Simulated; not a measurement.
# SrN2C, r2SCAN: a self-consistent calculation at fixed positions

Program: an electronic-structure code (development build), plane waves with its own PAW datasets. The cell matches entry 2204347 of the Crystallography Open Database, at 1.032 times its volume per atom.

## Input

Lengths are in Å, energies in eV and positions fractional. Keys for the starting density, mixing and convergence are left out.

```yaml
crystal:
  lattice:
    - [2.007594, 3.477252, 0.0]
    - [-2.007594, 3.477252, 0.0]
    - [-2.007594, 1.159081, 5.062266]
  atoms:
    - { symbol: Sr, position: [0.5, 0.0, 0.5001] }
    - { symbol: "N", position: [0.082, 0.836, 0.246] }
    - { symbol: "N", position: [0.918, 0.164, 0.754] }
    - { symbol: C, position: [0.0, 0.0, 0.0] }
kpoints:
  mp_grid: { grid: [5, 6, 4], shift: [0.5, 0.0, 0.5] }
magnetization:
  spin_polarized: false
scf:
  occupations: { method: fermi_dirac }
  lower_state_search: "off"
hamiltonian:
  pseudopotentials: { kind: paw }
  xc: r2scan
basis:
  ecutwfc: 500
```

## Result

- Free energy: -4580.3155 eV per cell, -1145.0789 eV per atom (its zero depends on the PAW datasets)
- Energy extrapolated to zero smearing: -4580.3155 eV per cell
- Valence electrons: 24
- k-points at the start of the run: 60
- Spin: not polarised

Electrons near each atom are the smooth valence density's integral over a sphere (radii in Å: Sr 1.40, N 1.02, C 1.06). The spheres may overlap, only waves up to 11 Å⁻¹ are summed, and the values aren't ionic charges.

| Atom | Electrons |
|---|---|
| Sr 1 | 8.03 |
| N 2 | 5.31 |
| N 3 | 5.31 |
| C 4 | 5.12 |

Long-wave Fourier components of the smooth valence density, as the integral over the cell of the density times exp(-iG·r), in electrons:

| h k l | d, Å | Re | Im |
|---|---|---|---|
| 0 0 1 | 5.062 | -3.91 | 0.00 |
| 0 1 1 | 3.389 | 3.79 | 0.00 |
| 1 1 0 | 3.389 | 3.79 | 0.00 |
| 1 0 0 | 3.389 | 3.79 | 0.00 |
| 0 1 0 | 3.162 | 10.9 | 0.00 |
| 1 0 -1 | 3.162 | 10.9 | 0.00 |
| 1 1 1 | 3.162 | 10.9 | 0.00 |
| 1 0 1 | 2.564 | 2.67 | 0.00 |
| 1 1 -1 | 2.564 | 2.67 | 0.00 |
| 0 1 2 | 2.564 | 2.67 | 0.00 |
| 0 0 2 | 2.531 | -0.58 | 0.00 |
| 0 1 -1 | 2.288 | -6.15 | 0.00 |
| 1 0 -2 | 2.288 | -6.15 | 0.00 |
| 1 1 2 | 2.288 | -6.15 | 0.00 |

This state isn't known to be the ground state.
